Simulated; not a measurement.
# Tm2Tl2, PBE: a self-consistent calculation at fixed positions

Program: an electronic-structure code (development build), plane waves with its own PAW datasets. The cell is disordered. It was generated, and needn't be a real material.

## Input

Lengths are in Å, energies in eV and positions fractional. Keys for the starting density, mixing and convergence are left out.

```yaml
crystal:
  lattice:
    - [3.339987, 0.869833, 0.556749]
    - [0.188044, 5.781902, -0.260641]
    - [0.29887, 0.189694, 5.718699]
  atoms:
    - { symbol: Tm, position: [0.414413, 0.588573, 0.28934] }
    - { symbol: Tm, position: [0.164367, 0.399025, 0.817902] }
    - { symbol: Tl, position: [0.927374, 0.097165, 0.473126] }
    - { symbol: Tl, position: [0.651583, 0.016383, 0.073651] }
kpoints:
  mp_grid: { grid: [6, 3, 3], shift: [0.0, 0.0, 0.5] }
magnetization:
  spin_polarized: false
scf:
  occupations: { method: fermi_dirac }
  lower_state_search: "off"
hamiltonian:
  pseudopotentials: { kind: paw }
  xc: pbe
basis:
  ecutwfc: 420
```

## Result

- Free energy: -48710.5418 eV per cell, -12177.6355 eV per atom (its zero depends on the PAW datasets)
- Energy extrapolated to zero smearing: -48710.1979 eV per cell
- Valence electrons: 72
- k-points at the start of the run: 28
- Spin: not polarised

Electrons near each atom are the smooth valence density's integral over a sphere (radii in Å: Tm 1.40, Tl 1.40). The spheres may overlap, only waves up to 11 Å⁻¹ are summed, and the values aren't ionic charges.

| Atom | Electrons |
|---|---|
| Tm 1 | 20.96 |
| Tm 2 | 20.97 |
| Tl 3 | 11.48 |
| Tl 4 | 11.46 |

Long-wave Fourier components of the smooth valence density, as its integral over the cell times exp(-iG·r), in electrons:

| h k l | d, Å | Re | Im |
|---|---|---|---|
| 0 0 1 | 5.578 | 2.47 | -7.70 |
| 0 1 0 | 5.557 | -14.0 | -8.47 |
| 0 1 -1 | 4.090 | -19.5 | 1.02 |
| 0 1 1 | 3.799 | 16.0 | -5.90 |
| 1 0 0 | 3.275 | -3.37 | -13.1 |
| 1 1 0 | 3.249 | 4.99 | 11.4 |
| 1 0 1 | 3.156 | 4.36 | 20.3 |
| 1 1 1 | 3.063 | -23.3 | -19.2 |
| 0 0 2 | 2.789 | -13.4 | 15.5 |
| 0 2 0 | 2.778 | 19.3 | -6.10 |
| 1 1 -1 | 2.607 | -14.1 | 33.7 |
| 1 0 -1 | 2.579 | -8.55 | -20.9 |
| 0 1 -2 | 2.570 | 22.7 | 12.9 |
| 0 2 -1 | 2.564 | 29.5 | 18.0 |

This state isn't known to be the ground state.
